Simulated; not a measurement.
# Cs2Zr2Cu2Se6, PBEsol: a self-consistent calculation at fixed positions

Program: an electronic-structure code (development build), plane waves with its own PAW datasets. The cell is strained, with displaced atoms. It was generated, and needn't be a real material.

## Input

Lengths are in Å, energies in eV and positions fractional. Keys for the starting density, mixing and convergence are left out.

```yaml
crystal:
  lattice:
    - [3.863602, 0.02498, 0.007112]
    - [1.881109, -7.883602, -0.109172]
    - [-0.018613, -0.145384, -10.88852]
  atoms:
    - { symbol: Cs, position: [0.82569, 0.528631, 0.756899] }
    - { symbol: Cs, position: [0.265554, 0.477386, 0.232666] }
    - { symbol: Zr, position: [0.028018, 0.970299, 0.006966] }
    - { symbol: Zr, position: [0.002345, 0.998041, 0.492629] }
    - { symbol: Cu, position: [0.472634, 0.063823, 0.743149] }
    - { symbol: Cu, position: [0.506971, 0.922726, 0.252405] }
    - { symbol: Se, position: [0.418837, 0.210491, 0.944377] }
    - { symbol: Se, position: [0.681225, 0.755323, 0.434652] }
    - { symbol: Se, position: [0.633202, 0.798577, 0.058486] }
    - { symbol: Se, position: [0.414626, 0.24644, 0.544357] }
    - { symbol: Se, position: [0.056773, 0.888956, 0.743297] }
    - { symbol: Se, position: [0.858601, 0.121574, 0.232025] }
kpoints:
  mp_grid: { grid: [5, 3, 2], shift: [0.0, 0.5, 0.0] }
magnetization:
  spin_polarized: false
scf:
  occupations: { method: fermi_dirac }
  lower_state_search: "off"
hamiltonian:
  pseudopotentials: { kind: paw }
  xc: pbesol
basis:
  ecutwfc: 420
```

## Result

- Free energy: -65163.3556 eV per cell, -5430.2796 eV per atom (its zero depends on the PAW datasets)
- Energy extrapolated to zero smearing: -65163.3437 eV per cell
- Valence electrons: 176
- k-points at the start of the run: 16
- Spin: not polarised

Electrons near each atom are the smooth valence density's integral over a sphere (radii in Å: Cs 1.40, Zr 1.40, Cu 1.40, Se 1.40). The spheres may overlap, only waves up to 11 Å⁻¹ are summed, and the values aren't ionic charges.

| Atom | Electrons |
|---|---|
| Cs 1 | 6.70 |
| Cs 2 | 6.69 |
| Zr 3 | 10.12 |
| Zr 4 | 9.76 |
| Cu 5 | 18.60 |
| Cu 6 | 18.70 |
| Se 7 | 15.04 |
| Se 8 | 15.07 |
| Se 9 | 15.41 |
| Se 10 | 15.01 |
| Se 11 | 15.15 |
| Se 12 | 15.10 |

Long-wave Fourier components of the smooth valence density, as its integral over the cell times exp(-iG·r), in electrons:

| h k l | d, Å | Re | Im |
|---|---|---|---|
| 0 0 1 | 10.885 | 1.14 | -3.05 |
| 0 1 0 | 7.893 | 70.5 | 2.65 |
| 0 1 1 | 6.476 | 18.8 | 0.58 |
| 0 1 -1 | 6.308 | -8.08 | 0.55 |
| 0 0 2 | 5.443 | -13.3 | -3.55 |
| 0 1 2 | 4.540 | -19.0 | -5.78 |
| 0 1 -2 | 4.424 | -14.8 | 1.40 |
| 0 2 0 | 3.947 | -0.66 | 5.67 |
| 1 0 0 | 3.764 | -31.0 | 9.52 |
| 0 2 1 | 3.744 | 10.9 | 6.18 |
| 1 1 0 | 3.742 | -31.9 | 13.0 |
| 0 2 -1 | 3.678 | -4.80 | -2.60 |
| 0 0 3 | 3.628 | -2.19 | -5.38 |
| 1 0 -1 | 3.568 | -22.1 | -5.38 |

This state isn't known to be the ground state.
